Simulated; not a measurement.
# F6SiK2, PBE: a self-consistent calculation at fixed positions

Program: an electronic-structure code (development build), plane waves with its own PAW datasets. The cell is strained, with displaced atoms. It was generated, and needn't be a real material.

## Input

Lengths are in Å, energies in eV and positions fractional. Keys for the starting density, mixing and convergence are left out.

```yaml
crystal:
  lattice:
    - [-0.03255, 4.111334, 4.141392]
    - [4.05805, -0.017161, 4.126003]
    - [4.023072, 4.060968, 0.017817]
  atoms:
    - { symbol: F, position: [0.787588, 0.204769, 0.21218] }
    - { symbol: F, position: [0.216807, 0.781959, 0.206442] }
    - { symbol: F, position: [0.208229, 0.800016, 0.792671] }
    - { symbol: F, position: [0.798857, 0.206417, 0.792226] }
    - { symbol: F, position: [0.22001, 0.200501, 0.795117] }
    - { symbol: F, position: [0.798213, 0.796829, 0.208376] }
    - { symbol: Si, position: [0.025299, 0.98671, 0.988217] }
    - { symbol: K, position: [0.240186, 0.231089, 0.256343] }
    - { symbol: K, position: [0.748927, 0.756515, 0.751292] }
kpoints:
  mp_grid: { grid: [4, 4, 4], shift: [0.0, 0.0, 0.5] }
magnetization:
  spin_polarized: false
scf:
  occupations: { method: fermi_dirac, width: 0.0238 }
  lower_state_search: "off"
hamiltonian:
  pseudopotentials: { kind: paw }
  xc: pbe
basis:
  ecutwfc: 420
```

## Result

- Free energy: -8572.7808 eV per cell, -952.5312 eV per atom (its zero depends on the PAW datasets)
- Energy extrapolated to zero smearing: -8572.7808 eV per cell
- Valence electrons: 64
- k-points at the start of the run: 32
- Spin: not polarised

Electrons near each atom are the smooth valence density's integral over a sphere (radii in Å: F 0.96, Si 1.40, K 1.40). The spheres may overlap, only waves up to 11 Å⁻¹ are summed, and the values aren't ionic charges.

| Atom | Electrons |
|---|---|
| F 1 | 6.76 |
| F 2 | 6.81 |
| F 3 | 6.88 |
| F 4 | 6.79 |
| F 5 | 6.80 |
| F 6 | 6.79 |
| Si 7 | 8.25 |
| K 8 | 7.82 |
| K 9 | 7.81 |

Long-wave Fourier components of the smooth valence density, as its integral over the cell times exp(-iG·r), in electrons:

| h k l | d, Å | Re | Im |
|---|---|---|---|
| 1 0 0 | 4.763 | 12.0 | -0.49 |
| 0 1 0 | 4.739 | 13.7 | 0.23 |
| 1 1 1 | 4.712 | 11.8 | -0.40 |
| 0 0 1 | 4.685 | 11.8 | 0.01 |
| 1 1 0 | 4.125 | 3.43 | -0.71 |
| 1 0 1 | 4.094 | 3.16 | -0.66 |
| 0 1 1 | 4.056 | 3.36 | 0.87 |
| 2 1 1 | 2.918 | 2.78 | 2.28 |
| 1 -1 0 | 2.906 | 2.64 | -0.41 |
| 0 1 -1 | 2.894 | 2.79 | 0.15 |
| 1 2 1 | 2.893 | 3.23 | 1.98 |
| 1 0 -1 | 2.891 | 2.45 | -0.04 |
| 1 1 2 | 2.858 | 2.88 | -0.11 |
| 2 1 0 | 2.491 | -3.02 | 0.34 |

This state isn't known to be the ground state.
